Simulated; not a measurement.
# As4Se6, r2SCAN: a self-consistent calculation at fixed positions

Program: an electronic-structure code (development build), plane waves with its own PAW datasets. The cell is a slab in vacuum. It was generated, and needn't be a real material.

## Input

Lengths are in Å, energies in eV and positions fractional. Keys for the starting density, mixing and convergence are left out.

```yaml
crystal:
  lattice:
    - [7.013905, 0.0, 0.0]
    - [0.733295, 9.511731, 0.0]
    - [0.0, 0.0, 20.3845627]
  atoms:
    - { symbol: As, position: [0.308517, 0.846318, 0.53418284] }
    - { symbol: As, position: [0.57193, 0.141786, 0.47240293] }
    - { symbol: As, position: [0.197703, 0.550831, 0.41698221] }
    - { symbol: As, position: [0.666715, 0.450465, 0.58301779] }
    - { symbol: Se, position: [0.973548, 0.745139, 0.50281844] }
    - { symbol: Se, position: [0.869993, 0.288602, 0.48629291] }
    - { symbol: Se, position: [0.526639, 0.652051, 0.45125205] }
    - { symbol: Se, position: [0.376963, 0.363023, 0.53325947] }
    - { symbol: Se, position: [0.63745, 0.996384, 0.54834968] }
    - { symbol: Se, position: [0.225602, 0.990182, 0.44776196] }
kpoints:
  mp_grid: { grid: [3, 2, 1], shift: [0.5, 0.0, 0.0] }
magnetization:
  spin_polarized: false
scf:
  occupations: { method: methfessel_paxton, width: 0.0788 }
  lower_state_search: "off"
hamiltonian:
  pseudopotentials: { kind: paw }
  xc: r2scan
efield:
  axis: 3
  dipole_correction: true
basis:
  ecutwfc: 500
```

## Result

- Free energy: -52321.5247 eV per cell, -5232.1525 eV per atom (its zero depends on the PAW datasets)
- Energy extrapolated to zero smearing: -52321.5260 eV per cell
- Valence electrons: 156
- k-points at the start of the run: 4
- Spin: not polarised

Electrons near each atom are the smooth valence density's integral over a sphere (radii in Å: As 1.40, Se 1.40). The spheres may overlap, only waves up to 11 Å⁻¹ are summed, and the values aren't ionic charges.

| Atom | Electrons |
|---|---|
| As 1 | 13.80 |
| As 2 | 14.08 |
| As 3 | 13.49 |
| As 4 | 13.58 |
| Se 5 | 14.66 |
| Se 6 | 14.73 |
| Se 7 | 14.70 |
| Se 8 | 14.82 |
| Se 9 | 15.18 |
| Se 10 | 14.91 |

Long-wave Fourier components of the smooth valence density, as its integral over the cell times exp(-iG·r), in electrons:

| h k l | d, Å | Re | Im |
|---|---|---|---|
| 0 0 1 | 20.385 | -147 | -2.35 |
| 0 0 2 | 10.192 | 123 | 4.21 |
| 0 1 0 | 9.512 | -2.32 | 3.34 |
| 0 1 1 | 8.620 | 4.84 | -2.13 |
| 0 1 -1 | 8.620 | -4.94 | -3.57 |
| 1 0 0 | 6.993 | -27.4 | -5.81 |
| 0 1 2 | 6.954 | -1.98 | 0.17 |
| 0 1 -2 | 6.954 | 14.1 | 2.81 |
| 0 0 3 | 6.795 | -89.6 | -5.23 |
| 1 0 1 | 6.615 | 12.6 | -1.33 |
| 1 0 -1 | 6.615 | 38.0 | 11.5 |
| 1 1 0 | 5.853 | 17.8 | 6.31 |
| 1 0 2 | 5.766 | 1.53 | 7.97 |
| 1 0 -2 | 5.766 | -40.6 | -14.1 |

This state isn't known to be the ground state.
